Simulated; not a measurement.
# Y6MoSb2, a composed functional: a self-consistent calculation at fixed positions

Program: an electronic-structure code (development build), plane waves with its own PAW datasets. The cell is a known structure type with other elements put in, at an estimated volume. It was generated, and needn't be a real material.

## Input

Lengths are in Å, energies in eV and positions fractional. Keys for the starting density, mixing and convergence are left out.

```yaml
crystal:
  lattice:
    - [8.101151, 0.0, 0.0]
    - [-4.050576, 7.015808, 0.0]
    - [0.0, 0.0, 4.163781]
  atoms:
    - { symbol: "Y", position: [0.236, 0.0, 0.0] }
    - { symbol: "Y", position: [0.764, 0.764, 0.0] }
    - { symbol: "Y", position: [0.0, 0.236, 0.0] }
    - { symbol: "Y", position: [0.597, 0.0, 0.5] }
    - { symbol: "Y", position: [0.403, 0.403, 0.5] }
    - { symbol: "Y", position: [0.0, 0.597, 0.5] }
    - { symbol: Mo, position: [0.0, 0.0, 0.5] }
    - { symbol: Sb, position: [0.3333, 0.6667, 0.0] }
    - { symbol: Sb, position: [0.6667, 0.3333, 0.0] }
kpoints:
  mp_grid: { grid: [2, 2, 3], shift: [0, 0, 0] }
magnetization:
  spin_polarized: false
scf:
  occupations: { method: fermi_dirac }
hamiltonian:
  pseudopotentials: { kind: paw }
  xc: { exchange: pbesol, correlation: pbesol, exx: { coeff: 0.39 } }
basis:
  ecutwfc: 420
```

## Result

The hybrid ran on the mesh above. Its free energy and density were then corrected to a 3×3×4 mesh, by adding the change that a PBEsol run showed between the two meshes.

- Free energy: -40758.8342 eV per cell, -4528.7594 eV per atom (its zero depends on the PAW datasets)
- Valence electrons: 110
- k-points at the start of the run: 6
- Spin: not polarised

Electrons near each atom are the smooth valence density's integral over a sphere (radii in Å: Y 1.40, Mo 1.40, Sb 1.40). The spheres may overlap, only waves up to 11 Å⁻¹ are summed, and the values aren't ionic charges.

| Atom | Electrons |
|---|---|
| Y 1 | 8.97 |
| Y 2 | 8.97 |
| Y 3 | 8.97 |
| Y 4 | 8.76 |
| Y 5 | 8.76 |
| Y 6 | 8.76 |
| Mo 7 | 12.75 |
| Sb 8 | 13.33 |
| Sb 9 | 13.33 |

Long-wave Fourier components of the smooth valence density, as its integral over the cell times exp(-iG·r), in electrons:

| h k l | d, Å | Re | Im |
|---|---|---|---|
| 0 1 0 | 7.016 | 4.27 | 0.00 |
| 1 0 0 | 7.016 | 4.27 | 0.00 |
| 1 -1 0 | 7.016 | 4.26 | 0.00 |
| 0 0 1 | 4.164 | 12.0 | 0.00 |
| 1 1 0 | 4.051 | 17.4 | 1.76 |
| 1 -2 0 | 4.051 | 17.4 | 1.76 |
| 2 -1 0 | 4.051 | 17.4 | -1.76 |
| 0 1 1 | 3.581 | -8.00 | 0.00 |
| 0 1 -1 | 3.581 | -8.00 | 0.00 |
| 1 0 1 | 3.581 | -8.00 | 0.00 |
| 1 0 -1 | 3.581 | -8.00 | 0.00 |
| 1 -1 1 | 3.581 | -8.01 | 0.00 |
| 1 -1 -1 | 3.581 | -8.01 | 0.00 |
| 0 2 0 | 3.508 | 2.97 | 0.00 |

This state isn't known to be the ground state.
